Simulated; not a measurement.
# Be4Pd4, a composed functional: a self-consistent calculation at fixed positions

Program: an electronic-structure code (development build), plane waves with its own PAW datasets. The cell is strained, with displaced atoms. It was generated, and needn't be a real material.

## Input

Lengths are in Å, energies in eV and positions fractional. Keys for the starting density, mixing and convergence are left out.

```yaml
crystal:
  lattice:
    - [2.89329, 2.941721, -2.822882]
    - [-2.812984, 2.81251, 2.773977]
    - [2.753827, 0.0157, 2.699119]
  atoms:
    - { symbol: Be, position: [0.043566, 0.025956, 0.019729] }
    - { symbol: Be, position: [0.478613, 0.519202, 0.068543] }
    - { symbol: Be, position: [0.693314, 0.208889, 0.479127] }
    - { symbol: Be, position: [0.252278, 0.759231, 0.535955] }
    - { symbol: Pd, position: [0.272649, 0.274763, 0.487317] }
    - { symbol: Pd, position: [0.71964, 0.737538, 0.498733] }
    - { symbol: Pd, position: [0.49872, 0.922498, 0.976049] }
    - { symbol: Pd, position: [0.016917, 0.524479, 0.959333] }
kpoints:
  mp_grid: { grid: [4, 4, 5], shift: [0.5, 0.5, 0.0] }
magnetization:
  spin_polarized: false
scf:
  occupations: { method: cold, width: 0.2386 }
  lower_state_search: "off"
hamiltonian:
  pseudopotentials: { kind: paw }
  xc: { exchange: r2scan, correlation: pbe }
basis:
  ecutwfc: 500
```

## Result

- Free energy: -28316.0954 eV per cell, -3539.5119 eV per atom (its zero depends on the PAW datasets)
- Energy extrapolated to zero smearing: -28316.0963 eV per cell
- Valence electrons: 80
- k-points at the start of the run: 40
- Spin: not polarised

Electrons near each atom are the smooth valence density's integral over a sphere (radii in Å: Be 1.31, Pd 1.40). The spheres may overlap, only waves up to 11 Å⁻¹ are summed, and the values aren't ionic charges.

| Atom | Electrons |
|---|---|
| Be 1 | 2.07 |
| Be 2 | 3.11 |
| Be 3 | 2.14 |
| Be 4 | 2.65 |
| Pd 5 | 17.73 |
| Pd 6 | 17.78 |
| Pd 7 | 17.93 |
| Pd 8 | 17.64 |

Long-wave Fourier components of the smooth valence density, as its integral over the cell times exp(-iG·r), in electrons:

| h k l | d, Å | Re | Im |
|---|---|---|---|
| 1 0 0 | 4.740 | -5.56 | -2.44 |
| 0 1 0 | 4.599 | -4.68 | 9.39 |
| 1 -1 0 | 3.994 | 1.47 | 7.55 |
| 0 0 1 | 3.855 | -0.62 | 3.87 |
| 1 0 1 | 3.017 | 3.47 | 0.13 |
| 1 0 -1 | 2.965 | 4.11 | -2.98 |
| 0 1 -1 | 2.962 | 3.86 | 7.94 |
| 0 1 1 | 2.947 | -0.72 | 5.85 |
| 1 1 0 | 2.876 | -40.5 | -2.09 |
| 1 -1 1 | 2.801 | -41.0 | -2.35 |
| 1 -1 -1 | 2.747 | -39.3 | 8.77 |
| 2 -1 0 | 2.446 | -5.11 | -4.30 |
| 1 -2 0 | 2.388 | 2.58 | 9.39 |
| 2 0 0 | 2.370 | 0.90 | -2.86 |

This state isn't known to be the ground state.
